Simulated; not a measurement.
# MnAs, PBE +U: a self-consistent calculation at fixed positions

Program: an electronic-structure code (development build), plane waves with its own PAW datasets. The cell is a known structure type with other elements put in, at an estimated volume. It was generated, and needn't be a real material.

## Input

Lengths are in Å, energies in eV and positions fractional. Keys for the starting density, mixing and convergence are left out.

```yaml
crystal:
  lattice:
    - [0.0, 2.63215686, 2.63215686]
    - [2.63215686, 0.0, 2.63215686]
    - [2.63215686, 2.63215686, 0.0]
  atoms:
    - { symbol: Mn, position: [0.0, 0.0, 0.0], spin: 4.0 }
    - { symbol: As, position: [0.5, 0.5, 0.5] }
kpoints:
  mp_grid: { grid: [6, 6, 6], shift: [0.0, 0.0, 0.0] }
magnetization:
  spin_polarized: true
scf:
  occupations: { method: gaussian, width: 0.0187 }
hamiltonian:
  pseudopotentials: { kind: paw }
  xc: pbe
  hubbard:
    projectors: all-electron-ortho-atomic
    sites: [{ species: Mn, l: d, u_eff: 6.41 }]
basis:
  ecutwfc: 420
```

## Result

- Free energy: -8753.1049 eV per cell, -4376.5525 eV per atom (its zero depends on the PAW datasets)
- Energy extrapolated to zero smearing: -8753.1045 eV per cell
- Valence electrons: 30
- k-points at the start of the run: 16
- Spin: collinear
- Total spin moment of the cell: about 4.0 μB

Electrons near each atom are the smooth valence density's integral over a sphere (radii in Å: Mn 1.40, As 1.40). The spheres may overlap, only waves up to 11 Å⁻¹ are summed, and the values aren't ionic charges. The spin moments are the program's own, from other spheres that don't overlap.

| Atom | Electrons | Spin moment, μB |
|---|---|---|
| Mn 1 | 14.08 | 4.33 |
| As 2 | 14.26 | -0.37 |

Eigenvalues of the Hubbard occupation matrices (spin up; spin down):

- Mn 1 3d: 0.96 0.96 1.00 1.00 1.00; 0.03 0.03 0.03 0.15 0.15

Long-wave Fourier components of the smooth valence density, as its integral over the cell times exp(-iG·r), in electrons:

| h k l | d, Å | Re | Im |
|---|---|---|---|
| 0 0 1 | 3.039 | 0.18 | 0.00 |
| 0 1 0 | 3.039 | 0.18 | 0.00 |
| 1 0 0 | 3.039 | 0.18 | 0.00 |
| 1 1 1 | 3.039 | 0.18 | 0.00 |
| 0 1 1 | 2.632 | 18.6 | 0.00 |
| 1 0 1 | 2.632 | 18.6 | 0.00 |
| 1 1 0 | 2.632 | 18.6 | 0.00 |
| 1 2 1 | 1.861 | 13.6 | 0.00 |
| 2 1 1 | 1.861 | 13.6 | 0.00 |
| 0 1 -1 | 1.861 | 13.6 | 0.00 |
| 1 0 -1 | 1.861 | 13.6 | 0.00 |
| 1 1 2 | 1.861 | 13.6 | 0.00 |
| 1 -1 0 | 1.861 | 13.6 | 0.00 |
| 0 1 2 | 1.587 | 0.29 | 0.00 |

This state isn't known to be the ground state.
